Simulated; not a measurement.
# Yb2N3H8, PBE: a self-consistent calculation at fixed positions

Program: an electronic-structure code (development build), plane waves with its own PAW datasets. The cell is a crystal's, with a point defect. It was generated, and needn't be a real material.

## Input

Lengths are in Å, energies in eV and positions fractional. Keys for the starting density, mixing and convergence are left out.

```yaml
crystal:
  lattice:
    - [0.061565, 5.06797, -0.072047]
    - [4.968064, 0.061565, 0.000479]
    - [2.514334, 2.636959, -5.133458]
  atoms:
    - { symbol: Yb, position: [0.003231, 0.012853, 0.010182] }
    - { symbol: Yb, position: [0.756537, 0.259303, 0.500594] }
    - { symbol: "N", position: [0.271527, 0.246887, 0.501472] }
    - { symbol: "N", position: [0.509396, 0.000532, 0.991706] }
    - { symbol: "N", position: [0.749637, 0.736346, 0.504223] }
    - { symbol: H, position: [0.336614, 0.452285, 0.3849] }
    - { symbol: H, position: [0.212987, 0.562882, 0.874682] }
    - { symbol: H, position: [0.328341, 0.181286, 0.378846] }
    - { symbol: H, position: [0.903167, 0.560582, 0.882493] }
    - { symbol: H, position: [0.436997, 0.111499, 0.117416] }
    - { symbol: H, position: [0.532561, 0.681256, 0.593492] }
    - { symbol: H, position: [0.441582, 0.787525, 0.117159] }
    - { symbol: H, position: [0.854002, 0.680709, 0.599387] }
kpoints:
  mp_grid: { grid: [4, 4, 4], shift: [0.0, 0.0, 0.5] }
magnetization:
  spin_polarized: false
scf:
  occupations: { method: fermi_dirac }
  lower_state_search: "off"
hamiltonian:
  pseudopotentials: { kind: paw }
  xc: pbe
basis:
  ecutwfc: 420
```

## Result

- Free energy: -28871.5433 eV per cell, -2220.8879 eV per atom (its zero depends on the PAW datasets)
- Energy extrapolated to zero smearing: -28871.4285 eV per cell
- Valence electrons: 71
- k-points at the start of the run: 32
- Spin: not polarised

Electrons near each atom are the smooth valence density's integral over a sphere (radii in Å: Yb 1.40, N 1.02, H 0.66). The spheres may overlap, only waves up to 11 Å⁻¹ are summed, and the values aren't ionic charges.

| Atom | Electrons |
|---|---|
| Yb 1 | 22.00 |
| Yb 2 | 22.07 |
| N 3 | 5.50 |
| N 4 | 5.25 |
| N 5 | 5.44 |
| H 6 | 1.14 |
| H 7 | 0.57 |
| H 8 | 1.27 |
| H 9 | 0.57 |
| H 10 | 0.88 |
| H 11 | 1.04 |
| H 12 | 1.04 |
| H 13 | 1.16 |

Long-wave Fourier components of the smooth valence density, as its integral over the cell times exp(-iG·r), in electrons:

| h k l | d, Å | Re | Im |
|---|---|---|---|
| 0 0 1 | 5.096 | -4.45 | -0.67 |
| 1 0 1 | 4.588 | 14.0 | -19.9 |
| 1 0 0 | 4.486 | 14.1 | 18.2 |
| 0 1 0 | 4.466 | 20.6 | -19.9 |
| 0 1 1 | 4.464 | 23.7 | 15.6 |
| 1 1 1 | 3.591 | 3.82 | -1.36 |
| 1 -1 0 | 3.504 | 3.97 | -0.17 |
| 1 1 2 | 2.963 | 19.5 | -5.60 |
| 1 -1 1 | 2.915 | 20.0 | 0.79 |
| 1 1 0 | 2.909 | 20.0 | -2.60 |
| 1 -1 -1 | 2.860 | 19.8 | 3.80 |
| 1 0 2 | 2.859 | 13.9 | 15.0 |
| 0 1 -1 | 2.805 | 21.5 | 16.9 |
| 0 1 2 | 2.803 | 18.6 | -20.2 |

This state isn't known to be the ground state.
